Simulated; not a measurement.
# YRh3B, r2SCAN: a self-consistent calculation at fixed positions

Program: an electronic-structure code (development build), plane waves with its own PAW datasets. The cell matches entry 1511319 of the Crystallography Open Database, at 1.019 times its volume per atom.

## Input

Lengths are in Å, energies in eV and positions fractional. Keys for the starting density, mixing and convergence are left out.

```yaml
crystal:
  lattice:
    - [4.190518, 0.0, 0.0]
    - [0.0, 4.190518, 0.0]
    - [0.0, 0.0, 4.190518]
  atoms:
    - { symbol: "Y", position: [0.0, 0.0, 0.0] }
    - { symbol: Rh, position: [0.0, 0.5, 0.5] }
    - { symbol: Rh, position: [0.5, 0.0, 0.5] }
    - { symbol: Rh, position: [0.5, 0.5, 0.0] }
    - { symbol: B, position: [0.5, 0.5, 0.5] }
kpoints:
  mp_grid: { grid: [4, 4, 4], shift: [0.0, 0.0, 0.0] }
magnetization:
  spin_polarized: false
scf:
  occupations: { method: fermi_dirac }
  lower_state_search: "off"
hamiltonian:
  pseudopotentials: { kind: paw }
  xc: r2scan
basis:
  ecutwfc: 500
```

## Result

- Free energy: -23266.3369 eV per cell, -4653.2674 eV per atom (its zero depends on the PAW datasets)
- Energy extrapolated to zero smearing: -23266.3001 eV per cell
- Valence electrons: 65
- k-points at the start of the run: 10
- Spin: not polarised

Electrons near each atom are the smooth valence density's integral over a sphere (radii in Å: Y 1.40, Rh 1.40, B 1.15). The spheres may overlap, only waves up to 11 Å⁻¹ are summed, and the values aren't ionic charges.

| Atom | Electrons |
|---|---|
| Y 1 | 8.95 |
| Rh 2 | 16.50 |
| Rh 3 | 16.50 |
| Rh 4 | 16.50 |
| B 5 | 3.40 |

Long-wave Fourier components of the smooth valence density, as its integral over the cell times exp(-iG·r), in electrons:

| h k l | d, Å | Re | Im |
|---|---|---|---|
| 0 0 1 | 4.191 | -8.08 | 0.00 |
| 0 1 0 | 4.191 | -8.08 | 0.00 |
| 1 0 0 | 4.191 | -8.08 | 0.00 |
| 0 1 1 | 2.963 | -4.18 | 0.00 |
| 0 1 -1 | 2.963 | -4.18 | 0.00 |
| 1 0 1 | 2.963 | -4.18 | 0.00 |
| 1 0 -1 | 2.963 | -4.18 | 0.00 |
| 1 1 0 | 2.963 | -4.18 | 0.00 |
| 1 -1 0 | 2.963 | -4.18 | 0.00 |
| 1 1 1 | 2.419 | 28.9 | 0.00 |
| 1 1 -1 | 2.419 | 28.9 | 0.00 |
| 1 -1 1 | 2.419 | 28.9 | 0.00 |
| 1 -1 -1 | 2.419 | 28.9 | 0.00 |
| 0 0 2 | 2.095 | 25.0 | 0.00 |

This state isn't known to be the ground state.
